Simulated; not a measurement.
# Sn2In2Ni3, PBE: a self-consistent calculation at fixed positions

Program: an electronic-structure code (development build), plane waves with its own PAW datasets. The cell is a crystal's, with a point defect. It was generated, and needn't be a real material.

## Input

Lengths are in Å, energies in eV and positions fractional. Keys for the starting density, mixing and convergence are left out.

```yaml
crystal:
  lattice:
    - [-3.207011, 6.59454, 3.291525]
    - [3.185549, 0.008683, 3.252698]
    - [3.174268, 3.270917, 0.019964]
  atoms:
    - { symbol: Sn, position: [0.989008, 0.01302, 0.034551] }
    - { symbol: Sn, position: [0.506427, 0.509918, 0.996707] }
    - { symbol: In, position: [0.232371, 0.7201, 0.507491] }
    - { symbol: In, position: [0.74175, 0.27073, 0.483063] }
    - { symbol: Ni, position: [0.163999, 0.395117, 0.211256] }
    - { symbol: Ni, position: [0.62361, 0.848065, 0.215533] }
    - { symbol: Ni, position: [0.874099, 0.650255, 0.768903] }
kpoints:
  mp_grid: { grid: [3, 5, 5], shift: [0.0, 0.5, 0.0] }
magnetization:
  spin_polarized: false
scf:
  occupations: { method: fermi_dirac }
  lower_state_search: "off"
hamiltonian:
  pseudopotentials: { kind: paw }
  xc: pbe
basis:
  ecutwfc: 420
```

## Result

- Free energy: -40763.2883 eV per cell, -5823.3269 eV per atom (its zero depends on the PAW datasets)
- Energy extrapolated to zero smearing: -40763.2259 eV per cell
- Valence electrons: 108
- k-points at the start of the run: 38
- Spin: not polarised

Electrons near each atom are the smooth valence density's integral over a sphere (radii in Å: Sn 1.40, In 1.40, Ni 1.38). The spheres may overlap, only waves up to 11 Å⁻¹ are summed, and the values aren't ionic charges.

| Atom | Electrons |
|---|---|
| Sn 1 | 12.25 |
| Sn 2 | 12.27 |
| In 3 | 11.50 |
| In 4 | 11.53 |
| Ni 5 | 17.49 |
| Ni 6 | 17.53 |
| Ni 7 | 17.49 |

Long-wave Fourier components of the smooth valence density, as its integral over the cell times exp(-iG·r), in electrons:

| h k l | d, Å | Re | Im |
|---|---|---|---|
| 1 0 0 | 7.527 | 9.28 | 10.9 |
| 1 0 1 | 3.923 | -11.4 | 12.8 |
| 0 1 0 | 3.908 | -15.0 | 15.1 |
| 0 1 1 | 3.856 | -10.0 | -6.22 |
| 2 0 0 | 3.763 | -5.49 | -15.5 |
| 1 1 1 | 3.747 | -6.52 | 8.77 |
| 1 -1 0 | 3.734 | 8.05 | 15.5 |
| 0 0 1 | 3.717 | 9.80 | -16.6 |
| 2 0 1 | 3.282 | -8.33 | 3.60 |
| 1 1 0 | 3.252 | -8.02 | 5.54 |
| 1 -1 -1 | 3.185 | -7.26 | 9.71 |
| 2 1 1 | 3.008 | 12.1 | -19.9 |
| 2 -1 0 | 2.971 | 13.8 | -8.20 |
| 1 0 -1 | 2.947 | 10.4 | -9.08 |

This state isn't known to be the ground state.
